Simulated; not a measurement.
# Li2Cs4F12Ga2, r2SCAN: a self-consistent calculation at fixed positions

Program: an electronic-structure code (development build), plane waves with its own PAW datasets. The cell is disordered. It was generated, and needn't be a real material.

## Input

Lengths are in Å, energies in eV and positions fractional. Keys for the starting density, mixing and convergence are left out.

```yaml
crystal:
  lattice:
    - [7.994802, 0.344405, -1.490465]
    - [0.25801, 6.06088, -0.250978]
    - [0.040925, -0.687393, 7.800138]
  atoms:
    - { symbol: Li, position: [0.456361, 0.334047, 0.165339] }
    - { symbol: Li, position: [0.168618, 0.113349, 0.549133] }
    - { symbol: Cs, position: [0.931607, 0.704456, 0.289862] }
    - { symbol: Cs, position: [0.452705, 0.862691, 0.327845] }
    - { symbol: Cs, position: [0.130393, 0.729689, 0.862538] }
    - { symbol: Cs, position: [0.787044, 0.297661, 0.600497] }
    - { symbol: F, position: [0.029424, 0.064089, 0.123209] }
    - { symbol: F, position: [0.165063, 0.237284, 0.251115] }
    - { symbol: F, position: [0.15802, 0.463217, 0.536408] }
    - { symbol: F, position: [0.946091, 0.228687, 0.281351] }
    - { symbol: F, position: [0.196561, 0.447333, 0.139516] }
    - { symbol: F, position: [0.477237, 0.586572, 0.004869] }
    - { symbol: F, position: [0.721271, 0.097055, 0.049265] }
    - { symbol: F, position: [0.228085, 0.763175, 0.538984] }
    - { symbol: F, position: [0.18037, 0.192481, 0.981198] }
    - { symbol: F, position: [0.861001, 0.401448, 0.974809] }
    - { symbol: F, position: [0.32021, 0.309768, 0.419045] }
    - { symbol: F, position: [0.620246, 0.336378, 0.981035] }
    - { symbol: Ga, position: [0.536929, 0.853865, 0.844084] }
    - { symbol: Ga, position: [0.419013, 0.534848, 0.631985] }
kpoints:
  mp_grid: { grid: [3, 3, 3], shift: [0.5, 0.5, 0.5] }
magnetization:
  spin_polarized: false
scf:
  occupations: { method: cold, width: 0.0206 }
  lower_state_search: "off"
hamiltonian:
  pseudopotentials: { kind: paw }
  xc: r2scan
basis:
  ecutwfc: 500
```

## Result

- Free energy: -40436.7218 eV per cell, -2021.8361 eV per atom (its zero depends on the PAW datasets)
- Energy extrapolated to zero smearing: -40436.7218 eV per cell
- Valence electrons: 152
- k-points at the start of the run: 14
- Spin: not polarised

Electrons near each atom are the smooth valence density's integral over a sphere (radii in Å: Li 1.40, Cs 1.40, F 0.96, Ga 1.40). The spheres may overlap, only waves up to 11 Å⁻¹ are summed, and the values aren't ionic charges.

| Atom | Electrons |
|---|---|
| Li 1 | 2.58 |
| Li 2 | 2.54 |
| Cs 3 | 6.69 |
| Cs 4 | 6.69 |
| Cs 5 | 6.71 |
| Cs 6 | 6.69 |
| F 7 | 6.58 |
| F 8 | 6.63 |
| F 9 | 6.78 |
| F 10 | 6.67 |
| F 11 | 6.68 |
| F 12 | 6.67 |
| F 13 | 6.58 |
| F 14 | 6.76 |
| F 15 | 6.62 |
| F 16 | 6.65 |
| F 17 | 6.74 |
| F 18 | 6.58 |
| Ga 19 | 11.61 |
| Ga 20 | 11.96 |

Long-wave Fourier components of the smooth valence density, as the integral over the cell of the density times exp(-iG·r), in electrons:

| h k l | d, Å | Re | Im |
|---|---|---|---|
| 1 0 0 | 7.986 | -1.83 | -24.0 |
| 0 0 1 | 7.651 | 13.7 | -9.35 |
| 1 0 -1 | 6.068 | 3.79 | 42.6 |
| 0 1 0 | 6.006 | -18.3 | -15.9 |
| 1 0 1 | 5.105 | -6.14 | -2.67 |
| 0 1 -1 | 5.011 | 30.7 | -0.96 |
| 1 1 0 | 4.970 | 10.9 | -7.76 |
| 1 -1 0 | 4.646 | 1.02 | 30.9 |
| 1 1 -1 | 4.614 | 1.29 | -23.8 |
| 0 1 1 | 4.482 | -12.1 | -15.9 |
| 2 0 0 | 3.993 | 3.62 | -8.04 |
| 1 -1 -1 | 3.991 | -0.63 | 13.4 |
| 1 -1 1 | 3.952 | 2.57 | -14.1 |
| 1 1 1 | 3.830 | 2.56 | 2.08 |

This state isn't known to be the ground state.
